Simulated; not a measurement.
# Ni2I4, a composed functional: a self-consistent calculation at fixed positions

Program: an electronic-structure code (development build), plane waves with its own PAW datasets. The cell is strained, with displaced atoms. It was generated, and needn't be a real material.

## Input

Lengths are in Å, energies in eV and positions fractional. Keys for the starting density, mixing and convergence are left out.

```yaml
crystal:
  lattice:
    - [5.80027, 3.391356, 0.110305]
    - [-1.872719, 3.286213, 0.051131]
    - [1.983127, 1.258331, 6.648182]
  atoms:
    - { symbol: Ni, position: [0.029651, 0.046775, 0.009416] }
    - { symbol: Ni, position: [0.531827, 0.468845, 0.983294] }
    - { symbol: I, position: [0.242729, 0.489323, 0.753219] }
    - { symbol: I, position: [0.781856, 0.003299, 0.735762] }
    - { symbol: I, position: [0.207446, 0.016242, 0.273953] }
    - { symbol: I, position: [0.768175, 0.480761, 0.26838] }
kpoints:
  mp_grid: { grid: [3, 5, 3], shift: [0.0, 0.5, 0.5] }
magnetization:
  spin_polarized: false
scf:
  occupations: { method: fermi_dirac }
  lower_state_search: "off"
hamiltonian:
  pseudopotentials: { kind: paw }
  xc:
    exchange: { pbe: { weight: 1.0, kappa: 0.576, mu: 0.2439 } }
    correlation: { pbe: { weight: 1.0, beta: 0.0595 } }
basis:
  ecutwfc: 420
```

## Result

- Free energy: -41812.5511 eV per cell, -6968.7585 eV per atom (its zero depends on the PAW datasets)
- Energy extrapolated to zero smearing: -41812.3968 eV per cell
- Valence electrons: 104
- k-points at the start of the run: 23
- Spin: not polarised

Electrons near each atom are the smooth valence density's integral over a sphere (radii in Å: Ni 1.38, I 1.40). The spheres may overlap, only waves up to 11 Å⁻¹ are summed, and the values aren't ionic charges.

| Atom | Electrons |
|---|---|
| Ni 1 | 17.46 |
| Ni 2 | 17.12 |
| I 3 | 15.07 |
| I 4 | 15.04 |
| I 5 | 15.06 |
| I 6 | 15.04 |

Long-wave Fourier components of the smooth valence density, as its integral over the cell times exp(-iG·r), in electrons:

| h k l | d, Å | Re | Im |
|---|---|---|---|
| 0 0 1 | 6.607 | 28.5 | 0.95 |
| 1 0 0 | 6.299 | 9.24 | 0.37 |
| 1 0 1 | 5.645 | -0.61 | -5.43 |
| 1 0 -1 | 3.927 | -0.92 | 3.28 |
| 0 1 0 | 3.781 | -0.33 | -11.0 |
| 1 0 2 | 3.463 | -4.36 | -3.82 |
| 2 0 1 | 3.329 | 23.5 | -10.9 |
| 0 1 1 | 3.320 | -3.24 | -8.79 |
| 0 0 2 | 3.304 | -14.8 | 5.55 |
| 0 1 -1 | 3.245 | -0.43 | -4.24 |
| 1 1 0 | 3.244 | 29.5 | -6.73 |
| 1 -1 0 | 3.240 | 30.4 | -3.06 |
| 1 1 1 | 3.177 | -16.3 | -4.39 |
| 2 0 0 | 3.150 | -13.7 | -10.4 |

This state isn't known to be the ground state.
